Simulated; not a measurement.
# Si7C8, PBE: a self-consistent calculation at fixed positions

Program: an electronic-structure code (development build), plane waves with its own PAW datasets. The cell is a crystal's, with a point defect. It was generated, and needn't be a real material.

## Input

Lengths are in Å, energies in eV and positions fractional. Keys for the starting density, mixing and convergence are left out.

```yaml
crystal:
  lattice:
    - [0.0, 4.34105935, 4.34105935]
    - [4.34105935, 0.0, 4.34105935]
    - [4.34105935, 4.34105935, 0.0]
  atoms:
    - { symbol: Si, position: [0.0, 0.0, 0.5] }
    - { symbol: Si, position: [0.0, 0.5, 0.0] }
    - { symbol: Si, position: [0.0, 0.5, 0.5] }
    - { symbol: Si, position: [0.5, 0.0, 0.0] }
    - { symbol: Si, position: [0.5, 0.0, 0.5] }
    - { symbol: Si, position: [0.5, 0.5, 0.0] }
    - { symbol: Si, position: [0.5, 0.5, 0.5] }
    - { symbol: C, position: [0.128736529, 0.128736529, 0.128736529], spin: 0.5 }
    - { symbol: C, position: [0.128736529, 0.128736529, 0.613790414], spin: 0.5 }
    - { symbol: C, position: [0.128736529, 0.613790414, 0.128736529], spin: 0.5 }
    - { symbol: C, position: [0.125, 0.625, 0.625] }
    - { symbol: C, position: [0.613790414, 0.128736529, 0.128736529], spin: 0.5 }
    - { symbol: C, position: [0.625, 0.125, 0.625] }
    - { symbol: C, position: [0.625, 0.625, 0.125] }
    - { symbol: C, position: [0.625, 0.625, 0.625] }
kpoints:
  mp_grid: { grid: [4, 4, 4], shift: [0.0, 0.0, 0.0] }
magnetization:
  spin_polarized: true
scf:
  occupations: { method: fermi_dirac }
hamiltonian:
  pseudopotentials: { kind: paw }
  xc: pbe
basis:
  ecutwfc: 420
total_charge: -2
```

## Result

- Free energy: -6435.7940 eV per cell, -429.0529 eV per atom (its zero depends on the PAW datasets)
- Energy extrapolated to zero smearing: -6435.7532 eV per cell
- Valence electrons: 62
- k-points at the start of the run: 8
- Spin: collinear
- Total spin moment of the cell: about 1.8 μB

Electrons near each atom are the smooth valence density's integral over a sphere (radii in Å: Si 1.40, C 1.06). The spheres may overlap, only waves up to 11 Å⁻¹ are summed, and the values aren't ionic charges. The spin moments are the program's own, from other spheres that don't overlap.

| Atom | Electrons | Spin moment, μB |
|---|---|---|
| Si 1 | 4.73 | 0.00 |
| Si 2 | 4.73 | 0.00 |
| Si 3 | 4.73 | 0.00 |
| Si 4 | 4.73 | 0.00 |
| Si 5 | 4.73 | 0.00 |
| Si 6 | 4.73 | 0.00 |
| Si 7 | 4.67 | 0.00 |
| C 8 | 4.09 | 0.27 |
| C 9 | 4.09 | 0.27 |
| C 10 | 4.09 | 0.27 |
| C 11 | 4.33 | 0.01 |
| C 12 | 4.09 | 0.27 |
| C 13 | 4.33 | 0.01 |
| C 14 | 4.33 | 0.01 |
| C 15 | 4.33 | 0.01 |

Long-wave Fourier components of the smooth valence density, as its integral over the cell times exp(-iG·r), in electrons:

| h k l | d, Å | Re | Im |
|---|---|---|---|
| 0 0 1 | 5.013 | -2.61 | -0.45 |
| 0 1 0 | 5.013 | -2.61 | -0.45 |
| 1 0 0 | 5.013 | -2.61 | -0.45 |
| 1 1 1 | 5.013 | -2.61 | 0.45 |
| 0 1 1 | 4.341 | -2.66 | 0.00 |
| 1 0 1 | 4.341 | -2.66 | 0.00 |
| 1 1 0 | 4.341 | -2.66 | 0.00 |
| 0 1 -1 | 3.070 | -1.02 | 0.00 |
| 1 0 -1 | 3.070 | -1.02 | 0.00 |
| 1 1 2 | 3.070 | -1.02 | 0.00 |
| 1 2 1 | 3.070 | -1.02 | 0.00 |
| 1 -1 0 | 3.070 | -1.02 | 0.00 |
| 2 1 1 | 3.070 | -1.02 | 0.00 |
| 0 1 2 | 2.618 | -0.65 | 0.20 |

This state isn't known to be the ground state.
